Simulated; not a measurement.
# La6I6Ru2, r2SCAN: a self-consistent calculation at fixed positions

Program: an electronic-structure code (development build), plane waves with its own PAW datasets. The cell is strained, with displaced atoms. It was generated, and needn't be a real material.

## Input

Lengths are in Å, energies in eV and positions fractional. Keys for the starting density, mixing and convergence are left out.

```yaml
crystal:
  lattice:
    - [9.42948168, -0.02131598, 0.002319]
    - [-0.00991742, 4.39756978, -0.00595116]
    - [-0.74925404, -0.01537654, 12.57898446]
  atoms:
    - { symbol: La, position: [0.09676231, 0.25166994, 0.89137674] }
    - { symbol: La, position: [0.90494719, 0.7551334, 0.11034168] }
    - { symbol: La, position: [0.12284009, 0.25409053, 0.33777602] }
    - { symbol: La, position: [0.87700843, 0.75539038, 0.6597489] }
    - { symbol: La, position: [0.31726396, 0.75010663, 0.12087145] }
    - { symbol: La, position: [0.68329968, 0.25704751, 0.87914696] }
    - { symbol: I, position: [0.3883384, 0.7563599, 0.86017181] }
    - { symbol: I, position: [0.60957717, 0.2595929, 0.13926421] }
    - { symbol: I, position: [0.37579098, 0.7471306, 0.38395046] }
    - { symbol: I, position: [0.62275989, 0.24384344, 0.61773943] }
    - { symbol: I, position: [0.1376589, 0.24390499, 0.61769853] }
    - { symbol: I, position: [0.862878, 0.75054355, 0.38188787] }
    - { symbol: Ru, position: [0.11273363, 0.25069282, 0.12730286] }
    - { symbol: Ru, position: [0.88838888, 0.74269164, 0.87598357] }
kpoints:
  mp_grid: { grid: [2, 4, 2], shift: [0.0, 0.0, 0.0] }
magnetization:
  spin_polarized: false
scf:
  occupations: { method: fermi_dirac }
  lower_state_search: "off"
hamiltonian:
  pseudopotentials: { kind: paw }
  xc: r2scan
basis:
  ecutwfc: 500
```

## Result

- Free energy: -94555.6514 eV per cell, -6753.9751 eV per atom (its zero depends on the PAW datasets)
- Energy extrapolated to zero smearing: -94555.5424 eV per cell
- Valence electrons: 200
- k-points at the start of the run: 12
- Spin: not polarised

Electrons near each atom are the smooth valence density's integral over a sphere (radii in Å: La 1.40, I 1.40, Ru 1.40). The spheres may overlap, only waves up to 11 Å⁻¹ are summed, and the values aren't ionic charges.

| Atom | Electrons |
|---|---|
| La 1 | 8.24 |
| La 2 | 8.24 |
| La 3 | 8.27 |
| La 4 | 8.23 |
| La 5 | 8.21 |
| La 6 | 8.21 |
| I 7 | 15.14 |
| I 8 | 15.14 |
| I 9 | 15.14 |
| I 10 | 15.14 |
| I 11 | 15.14 |
| I 12 | 15.14 |
| Ru 13 | 15.33 |
| Ru 14 | 15.30 |

Long-wave Fourier components of the smooth valence density, as its integral over the cell times exp(-iG·r), in electrons:

| h k l | d, Å | Re | Im |
|---|---|---|---|
| 0 0 1 | 12.579 | 14.2 | -0.26 |
| 1 0 0 | 9.413 | 18.6 | -0.45 |
| 1 0 -1 | 7.760 | 14.6 | 0.42 |
| 1 0 1 | 7.331 | -10.7 | -0.33 |
| 0 0 2 | 6.290 | -3.21 | -0.18 |
| 1 0 -2 | 5.379 | -1.54 | -0.01 |
| 1 0 2 | 5.092 | 2.79 | 0.45 |
| 2 0 0 | 4.706 | 1.46 | 0.02 |
| 2 0 -1 | 4.496 | 5.02 | 0.14 |
| 0 1 0 | 4.397 | -0.17 | 0.01 |
| 2 0 1 | 4.325 | 6.15 | -0.24 |
| 0 0 3 | 4.193 | -11.1 | 0.63 |
| 0 1 -1 | 4.155 | -4.13 | -1.42 |
| 0 1 1 | 4.148 | 1.51 | 1.31 |

This state isn't known to be the ground state.
